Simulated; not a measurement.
# Cr4O6, PBE +U: a self-consistent calculation at fixed positions

Program: an electronic-structure code (development build), plane waves with its own PAW datasets. The cell is strained, with displaced atoms. It was generated, and needn't be a real material.

## Input

Lengths are in Å, energies in eV and positions fractional. Keys for the starting density, mixing and convergence are left out.

```yaml
crystal:
  lattice:
    - [5.4851706, -0.02492365, 0.00989973]
    - [3.12574433, 4.42458412, 0.00183536]
    - [3.14627022, 1.60012118, 4.09971734]
  atoms:
    - { symbol: Cr, position: [0.09896382, 0.11337159, 0.10918163], spin: 3.0 }
    - { symbol: Cr, position: [0.39464603, 0.39468224, 0.42835975], spin: -3.0 }
    - { symbol: Cr, position: [0.88624516, 0.90648496, 0.91786698], spin: 3.0 }
    - { symbol: Cr, position: [0.61528195, 0.6195023, 0.58671131], spin: -3.0 }
    - { symbol: O, position: [0.71593206, 0.78689875, 0.2681089], spin: 0.0 }
    - { symbol: O, position: [0.2597966, 0.68225133, 0.77978248], spin: 0.0 }
    - { symbol: O, position: [0.78673799, 0.22503677, 0.72667519], spin: 0.0 }
    - { symbol: O, position: [0.32341091, 0.1970442, 0.73278181], spin: 0.0 }
    - { symbol: O, position: [0.748836, 0.27545615, 0.22253975], spin: 0.0 }
    - { symbol: O, position: [0.18393215, 0.75689863, 0.30088509], spin: 0.0 }
kpoints:
  mp_grid: { grid: [4, 4, 5], shift: [0.0, 0.0, 0.5] }
magnetization:
  spin_polarized: true
scf:
  occupations: { method: cold, width: 0.0637 }
hamiltonian:
  pseudopotentials: { kind: paw }
  xc: pbe
  hubbard:
    projectors: all-electron-ortho-atomic
    sites: [{ species: Cr, l: d, u_eff: 5.55 }]
    double_counting: amf
basis:
  ecutwfc: 420
```

## Result

- Free energy: -16891.8146 eV per cell, -1689.1815 eV per atom (its zero depends on the PAW datasets)
- Energy extrapolated to zero smearing: -16891.8146 eV per cell
- Valence electrons: 92
- k-points at the start of the run: 42
- Spin: collinear
- Total spin moment of the cell: about 0.0 μB

Electrons near each atom are the smooth valence density's integral over a sphere (radii in Å: Cr 1.40, O 0.95). The spheres may overlap, only waves up to 11 Å⁻¹ are summed, and the values aren't ionic charges. The spin moments are the program's own, from other spheres that don't overlap.

| Atom | Electrons | Spin moment, μB |
|---|---|---|
| Cr 1 | 17.89 | 0.43 |
| Cr 2 | 19.04 | -0.26 |
| Cr 3 | 18.73 | 0.27 |
| Cr 4 | 18.47 | -0.29 |
| O 5 | 7.07 | 0.00 |
| O 6 | 6.21 | 0.00 |
| O 7 | 6.58 | 0.01 |
| O 8 | 6.87 | -0.01 |
| O 9 | 6.46 | 0.02 |
| O 10 | 6.33 | 0.02 |

Long-wave Fourier components of the smooth valence density, as its integral over the cell times exp(-iG·r), in electrons:

| h k l | d, Å | Re | Im |
|---|---|---|---|
| 1 1 1 | 4.608 | -0.82 | -0.23 |
| 1 0 0 | 4.167 | -0.16 | 2.01 |
| 0 1 0 | 4.131 | 1.74 | -0.50 |
| 0 0 1 | 4.095 | -2.96 | -0.43 |
| 1 0 1 | 3.693 | 23.5 | -2.33 |
| 1 1 0 | 3.660 | 18.2 | 2.94 |
| 0 1 1 | 3.653 | 22.7 | -2.61 |
| 2 1 1 | 2.728 | -36.9 | 3.86 |
| 1 2 1 | 2.691 | -36.2 | 4.06 |
| 1 1 2 | 2.684 | -34.5 | 3.43 |
| 1 -1 0 | 2.518 | 25.2 | 1.90 |
| 1 0 -1 | 2.491 | 24.6 | 4.71 |
| 0 1 -1 | 2.488 | 24.5 | -0.08 |
| 2 1 2 | 2.343 | -0.94 | -0.65 |

This state isn't known to be the ground state.
